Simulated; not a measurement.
# P2Cu2Th, revPBE: a self-consistent calculation at fixed positions

Program: an electronic-structure code (development build), plane waves with its own PAW datasets. The cell is disordered. It was generated, and needn't be a real material.

## Input

Lengths are in Å, energies in eV and positions fractional. Keys for the starting density, mixing and convergence are left out.

```yaml
crystal:
  lattice:
    - [5.201827, -0.218065, -0.484134]
    - [-1.123701, 4.27715, -0.731192]
    - [0.015739, -0.077711, 4.308579]
  atoms:
    - { symbol: P, position: [0.038313, 0.847724, 0.145976] }
    - { symbol: P, position: [0.254404, 0.013957, 0.644214] }
    - { symbol: Cu, position: [0.780383, 0.860782, 0.66722] }
    - { symbol: Cu, position: [0.31534, 0.570089, 0.85018] }
    - { symbol: Th, position: [0.618414, 0.233593, 0.220283] }
kpoints:
  mp_grid: { grid: [4, 4, 4], shift: [0.0, 0.0, 0.5] }
magnetization:
  spin_polarized: false
scf:
  occupations: { method: methfessel_paxton, width: 0.2899 }
  lower_state_search: "off"
hamiltonian:
  pseudopotentials: { kind: paw }
  xc: revpbe
basis:
  ecutwfc: 420
```

## Result

- Free energy: -28021.0185 eV per cell, -5604.2037 eV per atom (its zero depends on the PAW datasets)
- Energy extrapolated to zero smearing: -28021.0225 eV per cell
- Valence electrons: 60
- k-points at the start of the run: 32
- Spin: not polarised

Electrons near each atom are the smooth valence density's integral over a sphere (radii in Å: P 1.39, Cu 1.40, Th 1.40). The spheres may overlap, only waves up to 11 Å⁻¹ are summed, and the values aren't ionic charges.

| Atom | Electrons |
|---|---|
| P 1 | 4.72 |
| P 2 | 4.84 |
| Cu 3 | 18.68 |
| Cu 4 | 18.61 |
| Th 5 | 8.57 |

Long-wave Fourier components of the smooth valence density, as its integral over the cell times exp(-iG·r), in electrons:

| h k l | d, Å | Re | Im |
|---|---|---|---|
| 1 0 0 | 4.975 | -6.01 | 2.00 |
| 0 1 0 | 4.210 | 1.09 | 15.4 |
| 0 0 1 | 4.193 | 2.74 | 21.1 |
| 1 -1 0 | 3.820 | 10.3 | 14.8 |
| 1 0 -1 | 3.465 | -7.24 | -13.4 |
| 0 1 -1 | 3.352 | 4.82 | 0.81 |
| 1 0 1 | 2.998 | -2.29 | -14.7 |
| 1 -1 1 | 2.947 | -26.7 | 17.6 |
| 1 1 0 | 2.828 | 4.54 | 22.4 |
| 1 -1 -1 | 2.714 | 12.5 | -7.53 |
| 0 1 1 | 2.696 | -27.9 | -3.91 |
| 1 1 -1 | 2.638 | 23.8 | 3.39 |
| 2 -1 0 | 2.489 | 9.70 | 6.65 |
| 2 0 0 | 2.487 | -21.1 | 11.8 |

This state isn't known to be the ground state.
